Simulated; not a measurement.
# Ti6Si2C4, r2SCAN: a self-consistent calculation at fixed positions

Program: an electronic-structure code (development build), plane waves with its own PAW datasets. The cell is strained, with displaced atoms. It was generated, and needn't be a real material.

## Input

Lengths are in Å, energies in eV and positions fractional. Keys for the starting density, mixing and convergence are left out.

```yaml
crystal:
  lattice:
    - [1.525965, 2.892083, 0.111839]
    - [-1.350231, 2.790622, 0.053156]
    - [0.338248, 0.549082, 16.909886]
  atoms:
    - { symbol: Ti, position: [0.951741, 0.054707, 0.006092] }
    - { symbol: Ti, position: [0.022944, 0.960404, 0.506891] }
    - { symbol: Ti, position: [0.664199, 0.690617, 0.14143] }
    - { symbol: Ti, position: [0.301905, 0.347014, 0.642184] }
    - { symbol: Ti, position: [0.625024, 0.700978, 0.36977] }
    - { symbol: Ti, position: [0.337598, 0.334249, 0.86824] }
    - { symbol: Si, position: [0.996213, 0.096191, 0.256116] }
    - { symbol: Si, position: [0.077162, 0.945954, 0.748878] }
    - { symbol: C, position: [0.292366, 0.365641, 0.070894] }
    - { symbol: C, position: [0.603192, 0.71495, 0.57249] }
    - { symbol: C, position: [0.356049, 0.337342, 0.4421] }
    - { symbol: C, position: [0.672497, 0.624098, 0.923887] }
kpoints:
  mp_grid: { grid: [7, 7, 1], shift: [0.0, 0.0, 0.0] }
magnetization:
  spin_polarized: false
scf:
  occupations: { method: gaussian, width: 0.0237 }
  lower_state_search: "off"
hamiltonian:
  pseudopotentials: { kind: paw }
  xc: r2scan
basis:
  ecutwfc: 500
```

## Result

- Free energy: -17318.2684 eV per cell, -1443.1890 eV per atom (its zero depends on the PAW datasets)
- Energy extrapolated to zero smearing: -17318.2678 eV per cell
- Valence electrons: 96
- k-points at the start of the run: 25
- Spin: not polarised

Electrons near each atom are the smooth valence density's integral over a sphere (radii in Å: Ti 1.40, Si 1.40, C 1.06). The spheres may overlap, only waves up to 11 Å⁻¹ are summed, and the values aren't ionic charges.

| Atom | Electrons |
|---|---|
| Ti 1 | 11.76 |
| Ti 2 | 12.02 |
| Ti 3 | 11.50 |
| Ti 4 | 11.56 |
| Ti 5 | 11.41 |
| Ti 6 | 11.63 |
| Si 7 | 3.55 |
| Si 8 | 3.57 |
| C 9 | 4.11 |
| C 10 | 4.07 |
| C 11 | 4.09 |
| C 12 | 4.12 |

Long-wave Fourier components of the smooth valence density, as the integral over the cell of the density times exp(-iG·r), in electrons:

| h k l | d, Å | Re | Im |
|---|---|---|---|
| 0 0 1 | 16.878 | -0.38 | 0.62 |
| 0 0 2 | 8.439 | 18.7 | -1.50 |
| 0 0 3 | 5.626 | -0.74 | 0.15 |
| 0 0 4 | 4.219 | -14.6 | 1.48 |
| 0 0 5 | 3.376 | -1.42 | -0.92 |
| 1 1 0 | 2.833 | -2.96 | -0.41 |
| 1 1 1 | 2.821 | -14.9 | 0.33 |
| 0 0 6 | 2.813 | 15.4 | -5.03 |
| 1 1 -1 | 2.767 | 14.0 | -0.23 |
| 1 1 2 | 2.735 | 12.3 | 2.42 |
| 1 1 -2 | 2.638 | 11.3 | -0.20 |
| 1 0 0 | 2.629 | -3.90 | -1.49 |
| 1 0 1 | 2.623 | 15.3 | 4.93 |
| 1 1 3 | 2.593 | -3.75 | -0.67 |

This state isn't known to be the ground state.
